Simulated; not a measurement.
# Ti6C4Al2, PBE: a self-consistent calculation at fixed positions

Program: an electronic-structure code (development build), plane waves with its own PAW datasets. The cell is a slab in vacuum. It was generated, and needn't be a real material.

## Input

Lengths are in Å, energies in eV and positions fractional. Keys for the starting density, mixing and convergence are left out.

```yaml
crystal:
  lattice:
    - [19.288014, 0.0, 0.0]
    - [0.02407, -5.467368, 0.0]
    - [0.0, 0.0, 10.280111]
  atoms:
    - { symbol: Ti, position: [0.001578, 0.272717, 0.049762] }
    - { symbol: Ti, position: [0.501979, 0.242275, 0.051926] }
    - { symbol: C, position: [0.57329, 0.914098, 0.089902] }
    - { symbol: C, position: [0.068443, 0.541106, 0.093797] }
    - { symbol: C, position: [0.943018, 0.9517, 0.034586] }
    - { symbol: C, position: [0.427693, 0.616647, 0.071124] }
    - { symbol: Ti, position: [0.120528, 0.915033, 0.049759] }
    - { symbol: Ti, position: [0.627373, 0.518177, 0.076274] }
    - { symbol: Ti, position: [0.377143, 0.905635, 0.041013] }
    - { symbol: Ti, position: [0.874071, 0.60125, 0.071985] }
    - { symbol: Al, position: [0.252697, 0.232061, 0.080751] }
    - { symbol: Al, position: [0.765299, 0.262439, 0.097332] }
kpoints:
  mp_grid: { grid: [1, 4, 1], shift: [0.0, 0.0, 0.0] }
magnetization:
  spin_polarized: false
scf:
  occupations: { method: fermi_dirac }
  lower_state_search: "off"
hamiltonian:
  pseudopotentials: { kind: paw }
  xc: pbe
basis:
  ecutwfc: 420
```

## Result

- Free energy: -17044.1452 eV per cell, -1420.3454 eV per atom (its zero depends on the PAW datasets)
- Energy extrapolated to zero smearing: -17043.7251 eV per cell
- Valence electrons: 94
- k-points at the start of the run: 3
- Spin: not polarised

Electrons near each atom are the smooth valence density's integral over a sphere (radii in Å: Ti 1.40, C 1.06, Al 1.40). The spheres may overlap, only waves up to 11 Å⁻¹ are summed, and the values aren't ionic charges.

| Atom | Electrons |
|---|---|
| Ti 1 | 10.88 |
| Ti 2 | 10.52 |
| C 3 | 3.19 |
| C 4 | 3.35 |
| C 5 | 3.28 |
| C 6 | 3.44 |
| Ti 7 | 10.41 |
| Ti 8 | 10.42 |
| Ti 9 | 10.87 |
| Ti 10 | 10.44 |
| Al 11 | 1.59 |
| Al 12 | 1.65 |

Long-wave Fourier components of the smooth valence density, as its integral over the cell times exp(-iG·r), in electrons:

| h k l | d, Å | Re | Im |
|---|---|---|---|
| 1 0 0 | 19.288 | 0.64 | 0.33 |
| 0 0 1 | 10.280 | 81.6 | -33.3 |
| 2 0 0 | 9.644 | 28.3 | -0.37 |
| 1 0 1 | 9.072 | 3.29 | -0.37 |
| 1 0 -1 | 9.072 | -1.78 | -1.15 |
| 2 0 1 | 7.033 | 23.7 | -8.26 |
| 2 0 -1 | 7.033 | 27.9 | 9.22 |
| 3 0 0 | 6.429 | 1.43 | -1.53 |
| 0 1 0 | 5.467 | -1.61 | 0.62 |
| 3 0 1 | 5.451 | 2.26 | -1.78 |
| 3 0 -1 | 5.451 | 0.67 | -1.97 |
| 1 1 0 | 5.266 | 1.99 | -17.9 |
| 1 -1 0 | 5.254 | -3.26 | -19.7 |
| 0 0 2 | 5.140 | 53.5 | -51.6 |

This state isn't known to be the ground state.
